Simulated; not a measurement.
# Ir4Zr2, PBEsol: a self-consistent calculation at fixed positions

Program: an electronic-structure code (development build), plane waves with its own PAW datasets. The cell is a known structure type with other elements put in, at an estimated volume. It was generated, and needn't be a real material.

## Input

Lengths are in Å, energies in eV and positions fractional. Keys for the starting density, mixing and convergence are left out.

```yaml
crystal:
  lattice:
    - [0.0, 3.59776286, 3.59776286]
    - [3.59776286, 0.0, 3.59776286]
    - [3.59776286, 3.59776286, 0.0]
  atoms:
    - { symbol: Ir, position: [0.625, 0.625, 0.625] }
    - { symbol: Ir, position: [0.125, 0.625, 0.625] }
    - { symbol: Ir, position: [0.625, 0.625, 0.125] }
    - { symbol: Ir, position: [0.625, 0.125, 0.625] }
    - { symbol: Zr, position: [0.0, 0.0, 0.0] }
    - { symbol: Zr, position: [0.25, 0.25, 0.25] }
kpoints:
  mp_grid: { grid: [4, 4, 4], shift: [0.0, 0.0, 0.0] }
magnetization:
  spin_polarized: false
scf:
  occupations: { method: fermi_dirac }
  lower_state_search: "off"
hamiltonian:
  pseudopotentials: { kind: paw }
  xc: pbesol
basis:
  ecutwfc: 420
```

## Result

- Free energy: -55457.2214 eV per cell, -9242.8702 eV per atom (its zero depends on the PAW datasets)
- Energy extrapolated to zero smearing: -55457.1314 eV per cell
- Valence electrons: 92
- k-points at the start of the run: 8
- Spin: not polarised

Electrons near each atom are the smooth valence density's integral over a sphere (radii in Å: Ir 1.40, Zr 1.40). The spheres may overlap, only waves up to 11 Å⁻¹ are summed, and the values aren't ionic charges.

| Atom | Electrons |
|---|---|
| Ir 1 | 16.52 |
| Ir 2 | 16.52 |
| Ir 3 | 16.52 |
| Ir 4 | 16.52 |
| Zr 5 | 10.16 |
| Zr 6 | 10.16 |

Long-wave Fourier components of the smooth valence density, as its integral over the cell times exp(-iG·r), in electrons:

| h k l | d, Å | Re | Im |
|---|---|---|---|
| 0 1 0 | 4.154 | -9.92 | 9.92 |
| 1 0 0 | 4.154 | -9.92 | 9.92 |
| 0 0 1 | 4.154 | -9.92 | 9.92 |
| 1 1 1 | 4.154 | -9.92 | -9.92 |
| 0 1 -1 | 2.544 | 9.38 | 0.00 |
| 1 0 -1 | 2.544 | 9.38 | 0.00 |
| 1 -1 0 | 2.544 | 9.38 | 0.00 |
| 1 2 1 | 2.544 | 9.38 | 0.00 |
| 2 1 1 | 2.544 | 9.38 | 0.00 |
| 1 1 2 | 2.544 | 9.38 | 0.00 |
| 0 2 1 | 2.170 | 12.9 | 12.9 |
| 1 1 -1 | 2.170 | 12.9 | -12.9 |
| 1 2 0 | 2.170 | 12.9 | 12.9 |
| 1 -1 1 | 2.170 | 12.9 | -12.9 |

This state isn't known to be the ground state.
